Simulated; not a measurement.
# O2Ga2I2, PBE: a self-consistent calculation at fixed positions

Program: an electronic-structure code (development build), plane waves with its own PAW datasets. The cell is a known structure type with other elements put in, at an estimated volume. It was generated, and needn't be a real material.

## Input

Lengths are in Å, energies in eV and positions fractional. Keys for the starting density, mixing and convergence are left out.

```yaml
crystal:
  lattice:
    - [4.013973, 0.0, 0.0]
    - [0.0, 4.013973, 0.0]
    - [0.0, 0.0, 9.108974]
  atoms:
    - { symbol: O, position: [0.0, 0.0, 0.0] }
    - { symbol: O, position: [0.5, 0.5, 0.0] }
    - { symbol: Ga, position: [0.0, 0.5, 0.1311] }
    - { symbol: Ga, position: [0.5, 0.0, 0.8689] }
    - { symbol: I, position: [0.0, 0.5, 0.6699] }
    - { symbol: I, position: [0.5, 0.0, 0.3301] }
kpoints:
  mp_grid: { grid: [5, 5, 2], shift: [0.5, 0.5, 0.0] }
magnetization:
  spin_polarized: false
scf:
  occupations: { method: fermi_dirac }
  lower_state_search: "off"
hamiltonian:
  pseudopotentials: { kind: paw }
  xc: pbe
basis:
  ecutwfc: 420
```

## Result

- Free energy: -23724.0731 eV per cell, -3954.0122 eV per atom (its zero depends on the PAW datasets)
- Energy extrapolated to zero smearing: -23724.0301 eV per cell
- Valence electrons: 72
- k-points at the start of the run: 12
- Spin: not polarised

Electrons near each atom are the smooth valence density's integral over a sphere (radii in Å: O 0.95, Ga 1.40, I 1.40). The spheres may overlap, only waves up to 11 Å⁻¹ are summed, and the values aren't ionic charges.

| Atom | Electrons |
|---|---|
| O 1 | 5.42 |
| O 2 | 5.42 |
| Ga 3 | 11.40 |
| Ga 4 | 11.40 |
| I 5 | 14.95 |
| I 6 | 14.95 |

Long-wave Fourier components of the smooth valence density, as its integral over the cell times exp(-iG·r), in electrons:

| h k l | d, Å | Re | Im |
|---|---|---|---|
| 0 0 1 | 9.109 | 13.0 | 0.00 |
| 0 0 2 | 4.554 | -5.05 | 0.00 |
| 0 1 1 | 3.673 | 0.00 | -6.25 |
| 0 1 -1 | 3.673 | 0.00 | 6.25 |
| 1 0 1 | 3.673 | 0.00 | 6.25 |
| 1 0 -1 | 3.673 | 0.00 | -6.25 |
| 0 0 3 | 3.036 | 15.1 | 0.00 |
| 0 1 2 | 3.011 | 0.00 | 34.9 |
| 0 1 -2 | 3.011 | 0.00 | -34.9 |
| 1 0 2 | 3.011 | 0.00 | -34.9 |
| 1 0 -2 | 3.011 | 0.00 | 34.9 |
| 1 1 0 | 2.838 | -27.9 | 0.00 |
| 1 -1 0 | 2.838 | -27.9 | 0.00 |
| 1 1 1 | 2.710 | 5.63 | 0.00 |

This state isn't known to be the ground state.
